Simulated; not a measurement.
# La3Os2O10, a composed functional: a self-consistent calculation at fixed positions

Program: an electronic-structure code (development build), plane waves with its own PAW datasets. The cell matches entry 1004047 of the Crystallography Open Database, at 1.018 times its volume per atom.

## Input

Lengths are in Å, energies in eV and positions fractional. Keys for the starting density, mixing and convergence are left out.

```yaml
crystal:
  lattice:
    - [3.979636, 4.005795, 0.0]
    - [3.979636, -4.005795, 0.0]
    - [3.045913, 0.0, -6.312022]
  atoms:
    - { symbol: La, position: [0.5, 0.5, 0.0] }
    - { symbol: La, position: [0.24319, 0.75681, 0.5] }
    - { symbol: La, position: [0.75681, 0.24319, 0.5] }
    - { symbol: Os, position: [0.13397, 0.13397, 0.82162] }
    - { symbol: Os, position: [0.86603, 0.86603, 0.17838] }
    - { symbol: O, position: [0.86059, 0.86059, 0.8941] }
    - { symbol: O, position: [0.13941, 0.13941, 0.1059] }
    - { symbol: O, position: [0.37728, 0.90258, 0.78779] }
    - { symbol: O, position: [0.09742, 0.62272, 0.21221] }
    - { symbol: O, position: [0.62272, 0.09742, 0.21221] }
    - { symbol: O, position: [0.90258, 0.37728, 0.78779] }
    - { symbol: O, position: [0.40242, 0.40242, 0.71862] }
    - { symbol: O, position: [0.59758, 0.59758, 0.28138] }
    - { symbol: O, position: [0.17857, 0.17857, 0.52311] }
    - { symbol: O, position: [0.82143, 0.82143, 0.47689] }
kpoints:
  mp_grid: { grid: [4, 4, 3], shift: [0.0, 0.0, 0.5] }
magnetization:
  spin_polarized: false
scf:
  occupations: { method: fermi_dirac, width: 0.0119 }
  lower_state_search: "off"
hamiltonian:
  pseudopotentials: { kind: paw }
  xc: { exchange: r2scan, correlation: pbe }
basis:
  ecutwfc: 500
```

## Result

- Free energy: -47281.5274 eV per cell, -3152.1018 eV per atom (its zero depends on the PAW datasets)
- Energy extrapolated to zero smearing: -47281.5241 eV per cell
- Valence electrons: 125
- k-points at the start of the run: 17
- Spin: not polarised

Electrons near each atom are the smooth valence density's integral over a sphere (radii in Å: La 1.40, Os 1.40, O 0.95). The spheres may overlap, only waves up to 11 Å⁻¹ are summed, and the values aren't ionic charges.

| Atom | Electrons |
|---|---|
| La 1 | 8.10 |
| La 2 | 8.12 |
| La 3 | 8.12 |
| Os 4 | 15.71 |
| Os 5 | 15.71 |
| O 6 | 5.74 |
| O 7 | 5.74 |
| O 8 | 5.74 |
| O 9 | 5.74 |
| O 10 | 5.74 |
| O 11 | 5.74 |
| O 12 | 5.82 |
| O 13 | 5.82 |
| O 14 | 5.76 |
| O 15 | 5.76 |

Long-wave Fourier components of the smooth valence density, as its integral over the cell times exp(-iG·r), in electrons:

| h k l | d, Å | Re | Im |
|---|---|---|---|
| 0 0 1 | 6.312 | 4.28 | 0.00 |
| 0 1 0 | 5.342 | 14.2 | 0.00 |
| 1 0 0 | 5.342 | 14.2 | 0.00 |
| 0 1 1 | 4.943 | 22.7 | 0.00 |
| 1 0 1 | 4.943 | 22.7 | 0.00 |
| 1 -1 0 | 4.006 | 26.9 | 0.00 |
| 1 1 1 | 3.937 | 21.3 | 0.00 |
| 1 1 0 | 3.584 | 5.03 | 0.00 |
| 0 1 -1 | 3.550 | -14.1 | 0.00 |
| 1 0 -1 | 3.550 | -14.1 | 0.00 |
| 1 -1 1 | 3.382 | 14.4 | 0.00 |
| 1 -1 -1 | 3.382 | 14.4 | 0.00 |
| 0 1 2 | 3.211 | -0.06 | 0.00 |
| 1 0 2 | 3.211 | -0.06 | 0.00 |

This state isn't known to be the ground state.
